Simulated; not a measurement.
# Cd12Lu4, a composed functional: a self-consistent calculation at fixed positions

Program: an electronic-structure code (development build), plane waves with its own PAW datasets. The cell is a slab in vacuum. It was generated, and needn't be a real material.

## Input

Lengths are in Å, energies in eV and positions fractional. Keys for the starting density, mixing and convergence are left out.

```yaml
crystal:
  lattice:
    - [6.374152, 0.0, 0.0]
    - [-2.412407, -7.541949, 0.0]
    - [0.0, 0.0, 17.390894]
  atoms:
    - { symbol: Cd, position: [0.014836, 0.001602, 0.176429] }
    - { symbol: Cd, position: [0.851354, 0.586656, 0.39164] }
    - { symbol: Cd, position: [0.774929, 0.4263, 0.145949] }
    - { symbol: Cd, position: [0.645071, 0.028008, 0.361547] }
    - { symbol: Cd, position: [0.288525, 0.066523, 0.026597] }
    - { symbol: Cd, position: [0.158377, 0.679272, 0.240721] }
    - { symbol: Cd, position: [0.630067, 0.73593, 0.090529] }
    - { symbol: Cd, position: [0.496106, 0.340759, 0.295849] }
    - { symbol: Lu, position: [0.510831, 0.023836, 0.189774] }
    - { symbol: Lu, position: [0.376441, 0.651316, 0.398379] }
    - { symbol: Lu, position: [0.278124, 0.381938, 0.143471] }
    - { symbol: Lu, position: [0.128772, 0.994516, 0.351727] }
    - { symbol: Cd, position: [0.129917, 0.685551, 0.071662] }
    - { symbol: Cd, position: [0.98395, 0.294285, 0.28083] }
    - { symbol: Cd, position: [0.789968, 0.105742, 0.044464] }
    - { symbol: Cd, position: [0.660669, 0.725569, 0.252091] }
kpoints:
  mp_grid: { grid: [3, 3, 1], shift: [0.5, 0.5, 0.0] }
magnetization:
  spin_polarized: false
scf:
  occupations: { method: fermi_dirac }
  lower_state_search: "off"
hamiltonian:
  pseudopotentials: { kind: paw }
  xc: { exchange: { slater: 0.41, b88: 0.59 }, correlation: lyp }
basis:
  ecutwfc: 420
```

## Result

- Free energy: -156643.2690 eV per cell, -9790.2043 eV per atom (its zero depends on the PAW datasets)
- Energy extrapolated to zero smearing: -156643.0748 eV per cell
- Valence electrons: 340
- k-points at the start of the run: 5
- Spin: not polarised

Electrons near each atom are the smooth valence density's integral over a sphere (radii in Å: Cd 1.40, Lu 1.40). The spheres may overlap, only waves up to 11 Å⁻¹ are summed, and the values aren't ionic charges.

| Atom | Electrons |
|---|---|
| Cd 1 | 18.88 |
| Cd 2 | 18.73 |
| Cd 3 | 18.81 |
| Cd 4 | 18.82 |
| Cd 5 | 18.67 |
| Cd 6 | 18.86 |
| Cd 7 | 18.78 |
| Cd 8 | 18.83 |
| Lu 9 | 22.86 |
| Lu 10 | 22.73 |
| Lu 11 | 22.84 |
| Lu 12 | 22.74 |
| Cd 13 | 18.73 |
| Cd 14 | 18.83 |
| Cd 15 | 18.70 |
| Cd 16 | 18.87 |

Long-wave Fourier components of the smooth valence density, as its integral over the cell times exp(-iG·r), in electrons:

| h k l | d, Å | Re | Im |
|---|---|---|---|
| 0 0 1 | 17.391 | 47.0 | -243 |
| 0 0 2 | 8.695 | -55.8 | -22.7 |
| 0 1 0 | 7.542 | 16.6 | 16.6 |
| 0 1 1 | 6.919 | 28.1 | -18.8 |
| 0 1 -1 | 6.919 | 10.8 | -12.5 |
| 1 0 0 | 6.071 | -6.10 | -5.85 |
| 0 0 3 | 5.797 | 27.5 | -51.5 |
| 1 0 1 | 5.732 | 3.54 | 0.75 |
| 1 0 -1 | 5.732 | 5.21 | -8.49 |
| 0 1 2 | 5.697 | -1.72 | 12.8 |
| 0 1 -2 | 5.697 | 21.9 | 10.6 |
| 1 -1 0 | 5.643 | -5.40 | 5.22 |
| 1 -1 1 | 5.367 | 3.76 | -0.53 |
| 1 -1 -1 | 5.367 | -6.87 | -0.18 |

This state isn't known to be the ground state.
